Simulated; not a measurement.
# O6Ho2H6, PBE +U: a self-consistent calculation at fixed positions

Program: an electronic-structure code (development build), plane waves with its own PAW datasets. The cell is a slab in vacuum. It was generated, and needn't be a real material.

## Input

Lengths are in Å, energies in eV and positions fractional. Keys for the starting density, mixing and convergence are left out.

```yaml
crystal:
  lattice:
    - [3.445434, 0.0, 0.0]
    - [-0.00026, -5.98226, 0.0]
    - [0.0, 0.0, 18.063988]
  atoms:
    - { symbol: O, position: [0.258595, 0.871715, 0.259947] }
    - { symbol: O, position: [0.764397, 0.091583, 0.175586] }
    - { symbol: O, position: [0.255102, 0.99595, 0.055852] }
    - { symbol: O, position: [0.753632, 0.638453, 0.025605] }
    - { symbol: O, position: [0.251466, 0.408164, 0.119352] }
    - { symbol: O, position: [0.770788, 0.525042, 0.234665] }
    - { symbol: Ho, position: [0.236187, 0.2687, 0.243904], spin: 4.0 }
    - { symbol: Ho, position: [0.759544, 0.252069, 0.041164], spin: 4.0 }
    - { symbol: H, position: [0.244929, 0.747737, 0.225595] }
    - { symbol: H, position: [0.745721, 0.954439, 0.187701] }
    - { symbol: H, position: [0.237297, 0.960261, 0.103032] }
    - { symbol: H, position: [0.740547, 0.744165, 0.063368] }
    - { symbol: H, position: [0.288398, 0.555709, 0.106696] }
    - { symbol: H, position: [0.754225, 0.550977, 0.190226] }
kpoints:
  mp_grid: { grid: [5, 3, 1], shift: [0.0, 0.0, 0.0] }
magnetization:
  spin_polarized: true
scf:
  occupations: { method: fermi_dirac }
hamiltonian:
  pseudopotentials: { kind: paw }
  xc: pbe
  hubbard:
    sites: [{ species: Ho, l: f, u_eff: 4.46 }]
    projectors: all-electron-ortho-atomic
basis:
  ecutwfc: 420
```

## Result

- Free energy: -26140.8830 eV per cell, -1867.2059 eV per atom (its zero depends on the PAW datasets)
- Energy extrapolated to zero smearing: -26140.8707 eV per cell
- Valence electrons: 84
- k-points at the start of the run: 8
- Spin: collinear
- Total spin moment of the cell: about 8.0 μB

Electrons near each atom are the smooth valence density's integral over a sphere (radii in Å: O 0.95, Ho 1.40, H 0.66). The spheres may overlap, only waves up to 11 Å⁻¹ are summed, and the values aren't ionic charges. The spin moments are the program's own, from other spheres that don't overlap.

| Atom | Electrons | Spin moment, μB |
|---|---|---|
| O 1 | 5.77 | 0.01 |
| O 2 | 5.98 | 0.00 |
| O 3 | 5.94 | 0.00 |
| O 4 | 5.81 | 0.01 |
| O 5 | 5.91 | 0.00 |
| O 6 | 6.01 | 0.00 |
| Ho 7 | 18.81 | 3.89 |
| Ho 8 | 18.76 | 3.89 |
| H 9 | 1.06 | 0.00 |
| H 10 | 1.42 | 0.00 |
| H 11 | 1.32 | 0.00 |
| H 12 | 1.16 | 0.00 |
| H 13 | 1.19 | 0.00 |
| H 14 | 1.55 | 0.00 |

Long-wave Fourier components of the smooth valence density, as its integral over the cell times exp(-iG·r), in electrons:

| h k l | d, Å | Re | Im |
|---|---|---|---|
| 0 0 1 | 18.064 | 42.9 | -54.6 |
| 0 0 2 | 9.032 | -8.24 | -31.9 |
| 0 0 3 | 6.021 | 6.93 | 4.51 |
| 0 1 0 | 5.982 | -1.96 | -29.6 |
| 0 1 1 | 5.679 | -20.3 | -14.5 |
| 0 1 -1 | 5.679 | 18.7 | -17.2 |
| 0 1 2 | 4.987 | -12.2 | 2.97 |
| 0 1 -2 | 4.987 | 14.2 | 2.45 |
| 0 0 4 | 4.516 | 33.2 | -15.0 |
| 0 1 3 | 4.244 | 0.45 | -2.77 |
| 0 1 -3 | 4.244 | 0.05 | 1.22 |
| 0 0 5 | 3.613 | 10.1 | -41.6 |
| 0 1 4 | 3.604 | -7.17 | -12.4 |
| 0 1 -4 | 3.604 | 3.22 | -9.86 |

This state isn't known to be the ground state. An open f shell has many self-consistent states, and a run often ends in a higher one.
